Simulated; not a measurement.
# Cl2N2Ti2, HSE06: a self-consistent calculation at fixed positions

Program: an electronic-structure code (development build), plane waves with its own PAW datasets. The cell matches entry 1537490 of the Crystallography Open Database, at 1.011 times its volume per atom.

## Input

Lengths are in Å, energies in eV and positions fractional. Keys for the starting density, mixing and convergence are left out.

```yaml
crystal:
  lattice:
    - [3.951785, 0.0, 0.0]
    - [0.0, 3.270235, 0.0]
    - [0.0, 0.0, 7.832303]
  atoms:
    - { symbol: Cl, position: [0.0, 0.0, 0.33], spin: 0.0 }
    - { symbol: Cl, position: [0.5, 0.5, 0.67], spin: 0.0 }
    - { symbol: "N", position: [0.0, 0.0, 0.95], spin: 0.0 }
    - { symbol: "N", position: [0.5, 0.5, 0.05], spin: 0.0 }
    - { symbol: Ti, position: [0.0, 0.5, 0.1], spin: 1.0 }
    - { symbol: Ti, position: [0.5, 0.0, 0.9], spin: 1.0 }
kpoints:
  mp_grid: { grid: [3, 3, 1], shift: [0, 0, 0] }
magnetization:
  spin_polarized: true
scf:
  occupations: { method: fermi_dirac }
hamiltonian:
  pseudopotentials: { kind: paw }
  xc: hse06
basis:
  ecutwfc: 420
```

## Result

The hybrid ran on the mesh above. Its free energy and density were then corrected to a 5×6×3 mesh, by adding the change that a PBE run showed between the two meshes.

- Free energy: -7936.0419 eV per cell, -1322.6737 eV per atom (its zero depends on the PAW datasets)
- Valence electrons: 48
- k-points at the start of the run: 4
- Spin: collinear, with every site's spin moment under 0.01 μB

Electrons near each atom are the smooth valence density's integral over a sphere (radii in Å: Cl 1.28, N 1.02, Ti 1.40). The spheres may overlap, only waves up to 11 Å⁻¹ are summed, and the values aren't ionic charges.

| Atom | Electrons |
|---|---|
| Cl 1 | 6.27 |
| Cl 2 | 6.27 |
| N 3 | 5.05 |
| N 4 | 5.05 |
| Ti 5 | 11.49 |
| Ti 6 | 11.49 |

Long-wave Fourier components of the smooth valence density, as its integral over the cell times exp(-iG·r), in electrons:

| h k l | d, Å | Re | Im |
|---|---|---|---|
| 0 0 1 | 7.832 | 20.5 | 0.00 |
| 0 0 2 | 3.916 | 6.89 | 0.00 |
| 1 0 1 | 3.528 | 0.00 | -14.4 |
| 1 0 -1 | 3.528 | 0.00 | 14.4 |
| 0 1 1 | 3.018 | 0.00 | 4.24 |
| 0 1 -1 | 3.018 | 0.00 | -4.24 |
| 1 0 2 | 2.782 | 0.00 | -3.76 |
| 1 0 -2 | 2.782 | 0.00 | 3.76 |
| 0 0 3 | 2.611 | 5.39 | 0.00 |
| 1 1 0 | 2.519 | -1.11 | 0.00 |
| 1 -1 0 | 2.519 | -1.11 | 0.00 |
| 0 1 2 | 2.510 | 0.00 | 19.4 |
| 0 1 -2 | 2.510 | 0.00 | -19.4 |
| 1 1 1 | 2.398 | -6.35 | 0.00 |

This state isn't known to be the ground state. A hybrid can settle in a wrong state on a partly filled d or f shell, so these values are doubtful.
